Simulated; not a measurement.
# Tl3Se2Sn2, LDA with spin-orbit coupling: a self-consistent calculation at fixed positions

Program: an electronic-structure code (development build), plane waves with its own PAW datasets. The cell is a known structure type with other elements put in, at an estimated volume. It was generated, and needn't be a real material.

## Input

Lengths are in Å, energies in eV and positions fractional. Keys for the starting density, mixing and convergence are left out.

```yaml
crystal:
  lattice:
    - [3.051942, 5.286113, 0.0]
    - [-3.051942, 5.286113, 0.0]
    - [0.0, -3.524071, 4.98551]
  atoms:
    - { symbol: Tl, position: [0.0, 0.0, 0.5] }
    - { symbol: Tl, position: [0.5, 0.0, 0.5] }
    - { symbol: Tl, position: [0.0, 0.5, 0.5] }
    - { symbol: Se, position: [0.283, 0.283, 0.849] }
    - { symbol: Se, position: [0.717, 0.717, 0.151] }
    - { symbol: Sn, position: [0.5, 0.5, 0.5] }
    - { symbol: Sn, position: [0.0, 0.0, 0.0] }
kpoints:
  mp_grid: { grid: [4, 4, 4], shift: [0.0, 0.0, 0.0] }
magnetization:
  noncollinear: true
  spin_orbit: true
scf:
  occupations: { method: fermi_dirac }
hamiltonian:
  pseudopotentials: { kind: paw_fr }
  xc: lda
basis:
  ecutwfc: 420
```

## Result

- Free energy: -56067.0960 eV per cell, -8009.5851 eV per atom (its zero depends on the PAW datasets)
- Energy extrapolated to zero smearing: -56067.0261 eV per cell
- Valence electrons: 99
- k-points at the start of the run: 13
- Spin: spinor wavefunctions, with every site's spin moment under 0.01 μB

Electrons near each atom are the smooth valence density's integral over a sphere (radii in Å: Tl 1.40, Se 1.40, Sn 1.40). The spheres may overlap, only waves up to 11 Å⁻¹ are summed, and the values aren't ionic charges.

| Atom | Electrons |
|---|---|
| Tl 1 | 11.68 |
| Tl 2 | 11.68 |
| Tl 3 | 11.68 |
| Se 4 | 15.26 |
| Se 5 | 15.26 |
| Sn 6 | 12.21 |
| Sn 7 | 12.21 |

Long-wave Fourier components of the smooth valence density, as its integral over the cell times exp(-iG·r), in electrons:

| h k l | d, Å | Re | Im |
|---|---|---|---|
| 0 0 1 | 4.986 | -14.2 | 0.00 |
| 0 1 0 | 4.984 | 4.40 | 0.00 |
| 1 0 0 | 4.984 | 4.40 | 0.00 |
| 1 1 -1 | 4.984 | 4.40 | 0.00 |
| 0 1 -1 | 4.317 | -12.3 | 0.00 |
| 1 0 -1 | 4.317 | -12.3 | 0.00 |
| 1 1 0 | 4.317 | -12.3 | 0.00 |
| 0 1 1 | 3.053 | 24.3 | 0.00 |
| 1 0 1 | 3.053 | 24.3 | 0.00 |
| 1 1 -2 | 3.053 | 24.3 | 0.00 |
| 1 -1 0 | 3.052 | 31.4 | 0.00 |
| 1 2 -1 | 3.052 | 31.4 | 0.00 |
| 2 1 -1 | 3.052 | 31.4 | 0.00 |
| 1 0 -2 | 2.603 | -11.3 | 0.00 |

This state isn't known to be the ground state.
